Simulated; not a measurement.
# Co2F4, r2SCAN: a self-consistent calculation at fixed positions

Program: an electronic-structure code (development build), plane waves with its own PAW datasets. The cell is strained, with displaced atoms. It was generated, and needn't be a real material.

## Input

Lengths are in Å, energies in eV and positions fractional. Keys for the starting density, mixing and convergence are left out.

```yaml
crystal:
  lattice:
    - [4.69569, 0.013814, 0.020471]
    - [0.013814, 4.669234, 0.015236]
    - [0.013853, 0.01031, 3.171954]
  atoms:
    - { symbol: Co, position: [0.036638, 0.993498, 0.97582] }
    - { symbol: Co, position: [0.516523, 0.499347, 0.505641] }
    - { symbol: F, position: [0.279164, 0.313148, 0.984944] }
    - { symbol: F, position: [0.173236, 0.810922, 0.50306] }
    - { symbol: F, position: [0.719494, 0.681818, 0.014138] }
    - { symbol: F, position: [0.797607, 0.185817, 0.488896] }
kpoints:
  mp_grid: { grid: [4, 4, 6], shift: [0.5, 0.5, 0.0] }
magnetization:
  spin_polarized: false
scf:
  occupations: { method: fermi_dirac }
  lower_state_search: "off"
hamiltonian:
  pseudopotentials: { kind: paw }
  xc: r2scan
basis:
  ecutwfc: 500
```

## Result

- Free energy: -13500.0664 eV per cell, -2250.0111 eV per atom (its zero depends on the PAW datasets)
- Energy extrapolated to zero smearing: -13499.9647 eV per cell
- Valence electrons: 62
- k-points at the start of the run: 48
- Spin: not polarised

Electrons near each atom are the smooth valence density's integral over a sphere (radii in Å: Co 1.39, F 0.96). The spheres may overlap, only waves up to 11 Å⁻¹ are summed, and the values aren't ionic charges.

| Atom | Electrons |
|---|---|
| Co 1 | 16.88 |
| Co 2 | 16.40 |
| F 3 | 6.74 |
| F 4 | 6.77 |
| F 5 | 6.72 |
| F 6 | 6.72 |

Long-wave Fourier components of the smooth valence density, as the integral over the cell of the density times exp(-iG·r), in electrons:

| h k l | d, Å | Re | Im |
|---|---|---|---|
| 1 0 0 | 4.696 | 2.14 | -1.34 |
| 0 1 0 | 4.669 | -0.25 | 0.48 |
| 1 1 0 | 3.321 | 27.6 | -2.79 |
| 1 -1 0 | 3.301 | 28.4 | -5.67 |
| 0 0 1 | 3.172 | -0.18 | 2.15 |
| 1 0 1 | 2.639 | 18.8 | -2.96 |
| 0 1 1 | 2.632 | 15.6 | 1.67 |
| 1 0 -1 | 2.618 | 15.4 | -5.44 |
| 0 1 -1 | 2.616 | 14.9 | -0.84 |
| 2 0 0 | 2.348 | 5.29 | -8.39 |
| 0 2 0 | 2.334 | 8.90 | 0.66 |
| 1 1 1 | 2.306 | -16.9 | -0.29 |
| 1 -1 1 | 2.289 | 15.3 | 0.91 |
| 1 -1 -1 | 2.285 | 14.2 | -3.40 |

This state isn't known to be the ground state. Spin polarisation was switched off, and a magnetic state may lie much lower.
